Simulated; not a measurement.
# O8Pr2Cu2, LDA: a self-consistent calculation at fixed positions

Program: an electronic-structure code (development build), plane waves with its own PAW datasets. The cell is a known structure type with other elements put in, at an estimated volume. It was generated, and needn't be a real material.

## Input

Lengths are in Å, energies in eV and positions fractional. Keys for the starting density, mixing and convergence are left out.

```yaml
crystal:
  lattice:
    - [-3.60142538, 3.60142538, 3.16728045]
    - [3.60142538, -3.60142538, 3.16728045]
    - [3.60142538, 3.60142538, -3.16728045]
  atoms:
    - { symbol: O, position: [0.54, 0.35, 0.19] }
    - { symbol: O, position: [0.1, 0.41, 0.31] }
    - { symbol: O, position: [0.16, 0.35, 0.81] }
    - { symbol: O, position: [0.1, 0.79, 0.69] }
    - { symbol: O, position: [0.21, 0.9, 0.31] }
    - { symbol: O, position: [0.65, 0.46, 0.81] }
    - { symbol: O, position: [0.59, 0.9, 0.69] }
    - { symbol: O, position: [0.65, 0.84, 0.19] }
    - { symbol: Pr, position: [0.0, 0.0, 0.0] }
    - { symbol: Pr, position: [0.75, 0.25, 0.5] }
    - { symbol: Cu, position: [0.5, 0.5, 0.0] }
    - { symbol: Cu, position: [0.25, 0.75, 0.5] }
kpoints:
  mp_grid: { grid: [4, 4, 4], shift: [0.5, 0.5, 0.5] }
magnetization:
  spin_polarized: false
scf:
  occupations: { method: fermi_dirac }
  lower_state_search: "off"
hamiltonian:
  pseudopotentials: { kind: paw }
  xc: lda
basis:
  ecutwfc: 420
```

## Result

- Free energy: -31051.9325 eV per cell, -2587.6610 eV per atom (its zero depends on the PAW datasets)
- Energy extrapolated to zero smearing: -31051.6241 eV per cell
- Valence electrons: 112
- k-points at the start of the run: 11
- Spin: not polarised

Electrons near each atom are the smooth valence density's integral over a sphere (radii in Å: O 0.95, Pr 1.40, Cu 1.40). The spheres may overlap, only waves up to 11 Å⁻¹ are summed, and the values aren't ionic charges.

| Atom | Electrons |
|---|---|
| O 1 | 5.63 |
| O 2 | 5.63 |
| O 3 | 5.63 |
| O 4 | 5.63 |
| O 5 | 5.63 |
| O 6 | 5.63 |
| O 7 | 5.63 |
| O 8 | 5.63 |
| Pr 9 | 10.35 |
| Pr 10 | 10.35 |
| Cu 11 | 21.71 |
| Cu 12 | 21.71 |

Long-wave Fourier components of the smooth valence density, as its integral over the cell times exp(-iG·r), in electrons:

| h k l | d, Å | Re | Im |
|---|---|---|---|
| 0 1 0 | 4.757 | -11.0 | 11.0 |
| 0 1 -1 | 4.757 | -11.0 | -11.0 |
| 1 0 0 | 4.757 | -11.0 | -11.0 |
| 1 0 -1 | 4.757 | -11.0 | 11.0 |
| 1 -1 1 | 3.601 | 49.6 | 0.00 |
| 1 -1 -1 | 3.601 | 49.6 | 0.00 |
| 0 1 1 | 2.871 | -14.6 | -14.6 |
| 0 1 -2 | 2.871 | -14.6 | 14.6 |
| 1 0 1 | 2.871 | -14.6 | 14.6 |
| 1 0 -2 | 2.871 | -14.6 | -14.6 |
| 1 -2 0 | 2.871 | -14.6 | 14.6 |
| 1 -2 1 | 2.871 | -14.6 | -14.6 |
| 2 -1 0 | 2.871 | -14.6 | 14.6 |
| 2 -1 -1 | 2.871 | -14.6 | -14.6 |

This state isn't known to be the ground state.
